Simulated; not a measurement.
# NiNLiSeBi2O2, a composed functional: a self-consistent calculation at fixed positions

Program: an electronic-structure code (development build), plane waves with its own PAW datasets. The cell is a stack of two films. It was generated, and needn't be a real material.

## Input

Lengths are in Å, energies in eV and positions fractional. Keys for the starting density, mixing and convergence are left out.

```yaml
crystal:
  lattice:
    - [4.022862, -0.004001, -0.009357]
    - [0.003887, -3.753504, 0.066018]
    - [-0.024729, -0.179592, 10.202214]
  atoms:
    - { symbol: Ni, position: [0.762539, 0.544031, 0.255675] }
    - { symbol: "N", position: [0.766296, 0.059595, 0.256166] }
    - { symbol: Li, position: [0.743471, 0.043083, 0.047135] }
    - { symbol: Se, position: [0.905392, 0.197285, 0.659485] }
    - { symbol: Bi, position: [0.373207, 0.731709, 0.841831] }
    - { symbol: Bi, position: [0.429424, 0.73123, 0.463091] }
    - { symbol: O, position: [0.916215, 0.696523, 0.661747] }
    - { symbol: O, position: [0.382828, 0.213709, 0.66248] }
kpoints:
  mp_grid: { grid: [5, 5, 2], shift: [0.5, 0.5, 0.0] }
magnetization:
  spin_polarized: false
scf:
  occupations: { method: fermi_dirac, width: 0.0248 }
  lower_state_search: "off"
hamiltonian:
  pseudopotentials: { kind: paw }
  xc: { exchange: r2scan, correlation: pbesol }
basis:
  ecutwfc: 500
```

## Result

- Free energy: -37908.6574 eV per cell, -4738.5822 eV per atom (its zero depends on the PAW datasets)
- Energy extrapolated to zero smearing: -37908.6534 eV per cell
- Valence electrons: 84
- k-points at the start of the run: 26
- Spin: not polarised

Electrons near each atom are the smooth valence density's integral over a sphere (radii in Å: Ni 1.38, N 1.02, Li 1.40, Se 1.40, Bi 1.40, O 0.95). The spheres may overlap, only waves up to 11 Å⁻¹ are summed, and the values aren't ionic charges.

| Atom | Electrons |
|---|---|
| Ni 1 | 17.91 |
| N 2 | 4.68 |
| Li 3 | 2.57 |
| Se 4 | 15.73 |
| Bi 5 | 12.63 |
| Bi 6 | 12.55 |
| O 7 | 5.80 |
| O 8 | 5.70 |

Long-wave Fourier components of the smooth valence density, as its integral over the cell times exp(-iG·r), in electrons:

| h k l | d, Å | Re | Im |
|---|---|---|---|
| 0 0 1 | 10.197 | -18.5 | 8.22 |
| 0 0 2 | 5.099 | -23.6 | -5.95 |
| 1 0 0 | 4.023 | -3.56 | 16.0 |
| 0 1 0 | 3.752 | -7.39 | 9.29 |
| 1 0 -1 | 3.748 | -20.2 | -5.60 |
| 1 0 1 | 3.736 | 17.8 | 2.13 |
| 0 1 1 | 3.562 | 7.35 | 13.7 |
| 0 1 -1 | 3.482 | -5.55 | -10.3 |
| 0 0 3 | 3.399 | 8.26 | 14.7 |
| 1 0 -2 | 3.166 | -21.6 | -1.46 |
| 1 0 2 | 3.151 | 1.81 | -36.0 |
| 0 1 2 | 3.074 | -11.0 | -0.34 |
| 0 1 -2 | 2.972 | 29.8 | 10.9 |
| 1 1 0 | 2.747 | 8.21 | -19.0 |

This state isn't known to be the ground state.
